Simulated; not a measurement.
# CsCl, PBE: a self-consistent calculation at fixed positions

Program: an electronic-structure code (development build), plane waves with its own PAW datasets. The cell is a known structure type with other elements put in, at an estimated volume. It was generated, and needn't be a real material.

## Input

Lengths are in Å, energies in eV and positions fractional. Keys for the starting density, mixing and convergence are left out.

```yaml
crystal:
  lattice:
    - [0.0, 3.355218, 3.355218]
    - [3.355218, 0.0, 3.355218]
    - [3.355218, 3.355218, 0.0]
  atoms:
    - { symbol: Cs, position: [0.0, 0.0, 0.0] }
    - { symbol: Cl, position: [0.5, 0.5, 0.5] }
kpoints:
  mp_grid: { grid: [5, 5, 5], shift: [0.0, 0.0, 0.0] }
magnetization:
  spin_polarized: false
scf:
  occupations: { method: fermi_dirac }
  lower_state_search: "off"
hamiltonian:
  pseudopotentials: { kind: paw }
  xc: pbe
basis:
  ecutwfc: 420
```

## Result

- Free energy: -6754.1274 eV per cell, -3377.0637 eV per atom (its zero depends on the PAW datasets)
- Energy extrapolated to zero smearing: -6754.1274 eV per cell
- Valence electrons: 16
- k-points at the start of the run: 10
- Spin: not polarised

Electrons near each atom are the smooth valence density's integral over a sphere (radii in Å: Cs 1.40, Cl 1.28). The spheres may overlap, only waves up to 11 Å⁻¹ are summed, and the values aren't ionic charges.

| Atom | Electrons |
|---|---|
| Cs 1 | 6.71 |
| Cl 2 | 6.24 |

Long-wave Fourier components of the smooth valence density, as its integral over the cell times exp(-iG·r), in electrons:

| h k l | d, Å | Re | Im |
|---|---|---|---|
| 0 0 1 | 3.874 | -0.26 | 0.00 |
| 0 1 0 | 3.874 | -0.26 | 0.00 |
| 1 0 0 | 3.874 | -0.26 | 0.00 |
| 1 1 1 | 3.874 | -0.26 | 0.00 |
| 0 1 1 | 3.355 | 7.86 | 0.00 |
| 1 0 1 | 3.355 | 7.86 | 0.00 |
| 1 1 0 | 3.355 | 7.86 | 0.00 |
| 0 1 -1 | 2.373 | 3.80 | 0.00 |
| 1 0 -1 | 2.373 | 3.80 | 0.00 |
| 1 1 2 | 2.373 | 3.80 | 0.00 |
| 1 2 1 | 2.373 | 3.80 | 0.00 |
| 1 -1 0 | 2.373 | 3.80 | 0.00 |
| 2 1 1 | 2.373 | 3.80 | 0.00 |
| 0 1 2 | 2.023 | -0.73 | 0.00 |

This state isn't known to be the ground state.
